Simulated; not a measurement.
# Ga2Br6Rb2, a composed functional: a self-consistent calculation at fixed positions

Program: an electronic-structure code (development build), plane waves with its own PAW datasets. The cell is a known structure type with other elements put in, at an estimated volume. It was generated, and needn't be a real material.

## Input

Lengths are in Å, energies in eV and positions fractional. Keys for the starting density, mixing and convergence are left out.

```yaml
crystal:
  lattice:
    - [3.818044, 6.613045, 0.0]
    - [-3.818044, 6.613045, 0.0]
    - [0.0, 0.0, 6.534479]
  atoms:
    - { symbol: Ga, position: [0.0, 0.0, 0.0] }
    - { symbol: Ga, position: [0.0, 0.0, 0.5] }
    - { symbol: Br, position: [0.153, 0.153, 0.25] }
    - { symbol: Br, position: [0.847, 0.306, 0.75] }
    - { symbol: Br, position: [0.694, 0.153, 0.25] }
    - { symbol: Br, position: [0.847, 0.847, 0.75] }
    - { symbol: Br, position: [0.153, 0.694, 0.25] }
    - { symbol: Br, position: [0.306, 0.847, 0.75] }
    - { symbol: Rb, position: [0.3333, 0.3334, 0.75] }
    - { symbol: Rb, position: [0.6666, 0.6667, 0.25] }
kpoints:
  mp_grid: { grid: [3, 3, 3], shift: [0.0, 0.0, 0.0] }
magnetization:
  spin_polarized: false
scf:
  occupations: { method: fermi_dirac, width: 0.1278 }
  lower_state_search: "off"
hamiltonian:
  pseudopotentials: { kind: paw }
  xc: { exchange: { b88: 0.72, pbe: 0.28 }, correlation: pbe }
basis:
  ecutwfc: 420
```

## Result

- Free energy: -30892.7515 eV per cell, -3089.2751 eV per atom (its zero depends on the PAW datasets)
- Energy extrapolated to zero smearing: -30892.6846 eV per cell
- Valence electrons: 86
- k-points at the start of the run: 8
- Spin: not polarised

Electrons near each atom are the smooth valence density's integral over a sphere (radii in Å: Ga 1.40, Br 1.40, Rb 1.40). The spheres may overlap, only waves up to 11 Å⁻¹ are summed, and the values aren't ionic charges.

| Atom | Electrons |
|---|---|
| Ga 1 | 12.02 |
| Ga 2 | 12.02 |
| Br 3 | 6.13 |
| Br 4 | 6.13 |
| Br 5 | 6.13 |
| Br 6 | 6.13 |
| Br 7 | 6.13 |
| Br 8 | 6.13 |
| Rb 9 | 7.43 |
| Rb 10 | 7.43 |

Long-wave Fourier components of the smooth valence density, as its integral over the cell times exp(-iG·r), in electrons:

| h k l | d, Å | Re | Im |
|---|---|---|---|
| 0 1 0 | 6.613 | 25.7 | 0.00 |
| 1 0 0 | 6.613 | 25.7 | 0.00 |
| 1 1 0 | 6.613 | 25.7 | 0.00 |
| 0 1 1 | 4.648 | 3.78 | 0.00 |
| 0 1 -1 | 4.648 | -3.78 | 0.00 |
| 1 0 1 | 4.648 | 3.78 | 0.00 |
| 1 0 -1 | 4.648 | -3.78 | 0.00 |
| 1 1 1 | 4.648 | -3.78 | 0.00 |
| 1 1 -1 | 4.648 | 3.78 | 0.00 |
| 1 -1 0 | 3.818 | 23.1 | 0.01 |
| 1 2 0 | 3.818 | 23.1 | 0.00 |
| 2 1 0 | 3.818 | 23.1 | 0.00 |
| 0 2 0 | 3.307 | 4.49 | 0.00 |
| 2 0 0 | 3.307 | 4.49 | 0.00 |

This state isn't known to be the ground state.
